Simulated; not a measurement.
# Ca3NSe, PBE: a self-consistent calculation at fixed positions

Program: an electronic-structure code (development build), plane waves with its own PAW datasets. The cell is a known structure type with other elements put in, then strained and with its atoms displaced. It was generated, and needn't be a real material.

## Input

Lengths are in Å, energies in eV and positions fractional. Keys for the starting density, mixing and convergence are left out.

```yaml
crystal:
  lattice:
    - [4.926284, 0.064587, -0.00152]
    - [0.064587, 4.852609, -0.01281]
    - [-0.00152, -0.01281, 4.944916]
  atoms:
    - { symbol: Ca, position: [0.014554, 0.484748, 0.522884] }
    - { symbol: Ca, position: [0.490264, 0.020408, 0.51578] }
    - { symbol: Ca, position: [0.516741, 0.517361, 0.007943] }
    - { symbol: "N", position: [0.514447, 0.514395, 0.49153] }
    - { symbol: Se, position: [0.006041, 0.990129, 0.995882] }
kpoints:
  mp_grid: { grid: [4, 4, 4], shift: [0.5, 0.0, 0.5] }
magnetization:
  spin_polarized: false
scf:
  occupations: { method: fermi_dirac }
  lower_state_search: "off"
hamiltonian:
  pseudopotentials: { kind: paw }
  xc: pbe
basis:
  ecutwfc: 420
```

## Result

- Free energy: -11308.8603 eV per cell, -2261.7721 eV per atom (its zero depends on the PAW datasets)
- Energy extrapolated to zero smearing: -11308.8286 eV per cell
- Valence electrons: 51
- k-points at the start of the run: 32
- Spin: not polarised

Electrons near each atom are the smooth valence density's integral over a sphere (radii in Å: Ca 1.40, N 1.02, Se 1.40). The spheres may overlap, only waves up to 11 Å⁻¹ are summed, and the values aren't ionic charges.

| Atom | Electrons |
|---|---|
| Ca 1 | 8.49 |
| Ca 2 | 8.52 |
| Ca 3 | 8.50 |
| N 4 | 4.73 |
| Se 5 | 14.89 |

Long-wave Fourier components of the smooth valence density, as its integral over the cell times exp(-iG·r), in electrons:

| h k l | d, Å | Re | Im |
|---|---|---|---|
| 0 0 1 | 4.945 | 1.55 | 1.59 |
| 1 0 0 | 4.925 | 1.48 | -0.46 |
| 0 1 0 | 4.851 | 1.50 | 0.40 |
| 1 1 0 | 3.503 | 9.50 | -1.39 |
| 1 0 -1 | 3.490 | 9.55 | -0.32 |
| 1 0 1 | 3.489 | 9.92 | 1.91 |
| 0 1 -1 | 3.472 | 9.44 | 1.89 |
| 0 1 1 | 3.454 | 9.81 | 3.00 |
| 1 -1 0 | 3.411 | 9.72 | -1.17 |
| 1 1 -1 | 2.864 | 23.3 | 0.85 |
| 1 1 1 | 2.853 | 23.0 | -2.10 |
| 1 -1 1 | 2.812 | 22.7 | -2.44 |
| 1 -1 -1 | 2.804 | 22.6 | 0.45 |
| 0 0 2 | 2.472 | 26.1 | -1.94 |

This state isn't known to be the ground state.
